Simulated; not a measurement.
# PIBa2, PBEsol with spin-orbit coupling: a self-consistent calculation at fixed positions

Program: an electronic-structure code (development build), plane waves with its own PAW datasets. The cell is a crystal's, with a point defect. It was generated, and needn't be a real material.

## Input

Lengths are in Å, energies in eV and positions fractional. Keys for the starting density, mixing and convergence are left out.

```yaml
crystal:
  lattice:
    - [2.438605, 4.222971, -0.005313]
    - [-2.45597, 4.232997, 0.002731]
    - [-2.46333, 1.4119, 7.991899]
  atoms:
    - { symbol: P, position: [0.588362, 0.93129, 0.539875] }
    - { symbol: I, position: [0.005608, 0.996803, 0.013995] }
    - { symbol: Ba, position: [0.325801, 0.471776, 0.74759] }
    - { symbol: Ba, position: [0.665246, 0.532311, 0.287418] }
kpoints:
  mp_grid: { grid: [4, 5, 3], shift: [0.5, 0.5, 0.5] }
magnetization:
  noncollinear: true
  spin_orbit: true
scf:
  occupations: { method: fermi_dirac }
hamiltonian:
  pseudopotentials: { kind: paw_fr }
  xc: pbesol
basis:
  ecutwfc: 420
```

## Result

- Free energy: -19914.9664 eV per cell, -4978.7416 eV per atom (its zero depends on the PAW datasets)
- Energy extrapolated to zero smearing: -19914.9649 eV per cell
- Valence electrons: 42
- k-points at the start of the run: 30
- Spin: spinor wavefunctions, with every site's spin moment under 0.01 μB

Electrons near each atom are the smooth valence density's integral over a sphere (radii in Å: P 1.39, I 1.40, Ba 1.40). The spheres may overlap, only waves up to 11 Å⁻¹ are summed, and the values aren't ionic charges.

| Atom | Electrons |
|---|---|
| P 1 | 4.26 |
| I 2 | 15.17 |
| Ba 3 | 7.36 |
| Ba 4 | 7.35 |

Long-wave Fourier components of the smooth valence density, as the integral over the cell of the density times exp(-iG·r), in electrons:

| h k l | d, Å | Re | Im |
|---|---|---|---|
| 0 0 1 | 7.988 | 8.95 | 0.04 |
| 0 1 1 | 4.180 | 12.9 | -1.87 |
| 1 1 0 | 4.164 | 12.9 | 0.25 |
| 1 0 0 | 4.162 | 4.80 | 1.10 |
| 0 1 0 | 3.997 | 5.04 | 1.64 |
| 0 0 2 | 3.994 | 5.08 | -1.42 |
| 1 0 -1 | 3.991 | 7.00 | -1.41 |
| 1 1 1 | 3.986 | 5.09 | -1.42 |
| 0 1 2 | 3.467 | 21.3 | -3.73 |
| 1 1 -1 | 3.455 | 21.5 | 2.12 |
| 1 0 1 | 3.450 | 20.8 | -3.79 |
| 1 0 -2 | 3.176 | 13.6 | 2.87 |
| 0 1 -1 | 3.173 | 8.45 | -0.12 |
| 1 1 2 | 3.170 | 8.25 | -0.80 |

This state isn't known to be the ground state.
